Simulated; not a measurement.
# Nd2F2Cl2, r2SCAN: a self-consistent calculation at fixed positions

Program: an electronic-structure code (development build), plane waves with its own PAW datasets. The cell is a known structure type with other elements put in, at an estimated volume. It was generated, and needn't be a real material.

## Input

Lengths are in Å, energies in eV and positions fractional. Keys for the starting density, mixing and convergence are left out.

```yaml
crystal:
  lattice:
    - [4.10982, 0.0, 0.0]
    - [0.0, 4.10982, 0.0]
    - [0.0, 0.0, 6.936983]
  atoms:
    - { symbol: Nd, position: [0.0, 0.5, 0.18] }
    - { symbol: Nd, position: [0.5, 0.0, 0.82] }
    - { symbol: F, position: [0.0, 0.0, 0.0] }
    - { symbol: F, position: [0.5, 0.5, 0.0] }
    - { symbol: Cl, position: [0.0, 0.5, 0.64] }
    - { symbol: Cl, position: [0.5, 0.0, 0.36] }
kpoints:
  mp_grid: { grid: [5, 5, 3], shift: [0.0, 0.0, 0.5] }
magnetization:
  spin_polarized: false
scf:
  occupations: { method: fermi_dirac }
hamiltonian:
  pseudopotentials: { kind: paw }
  xc: r2scan
basis:
  ecutwfc: 500
```

## Result

- Free energy: -18484.0701 eV per cell, -3080.6784 eV per atom (its zero depends on the PAW datasets)
- Energy extrapolated to zero smearing: -18483.7217 eV per cell
- Valence electrons: 56
- k-points at the start of the run: 38 (the crystal's symmetry wasn't imposed)
- Spin: not polarised

Electrons near each atom are the smooth valence density's integral over a sphere (radii in Å: Nd 1.40, F 0.96, Cl 1.28). The spheres may overlap, only waves up to 11 Å⁻¹ are summed, and the values aren't ionic charges.

| Atom | Electrons |
|---|---|
| Nd 1 | 11.63 |
| Nd 2 | 11.63 |
| F 3 | 6.80 |
| F 4 | 6.80 |
| Cl 5 | 6.25 |
| Cl 6 | 6.25 |

Long-wave Fourier components of the smooth valence density, as its integral over the cell times exp(-iG·r), in electrons:

| h k l | d, Å | Re | Im |
|---|---|---|---|
| 0 0 1 | 6.937 | 15.5 | 0.00 |
| 0 1 0 | 4.110 | 0.00 | 0.02 |
| 1 0 0 | 4.110 | 0.00 | -0.02 |
| 0 1 1 | 3.536 | 0.00 | 7.78 |
| 0 1 -1 | 3.536 | 0.00 | -7.76 |
| 1 0 1 | 3.536 | 0.00 | -7.78 |
| 1 0 -1 | 3.536 | 0.00 | 7.76 |
| 0 0 2 | 3.469 | 0.03 | 0.00 |
| 1 1 0 | 2.906 | -8.78 | 0.00 |
| 1 -1 0 | 2.906 | -8.83 | 0.00 |
| 1 1 1 | 2.680 | 9.12 | 0.00 |
| 1 1 -1 | 2.680 | 9.09 | 0.00 |
| 1 -1 1 | 2.680 | 9.05 | 0.00 |
| 1 -1 -1 | 2.680 | 9.05 | 0.00 |

This state isn't known to be the ground state.
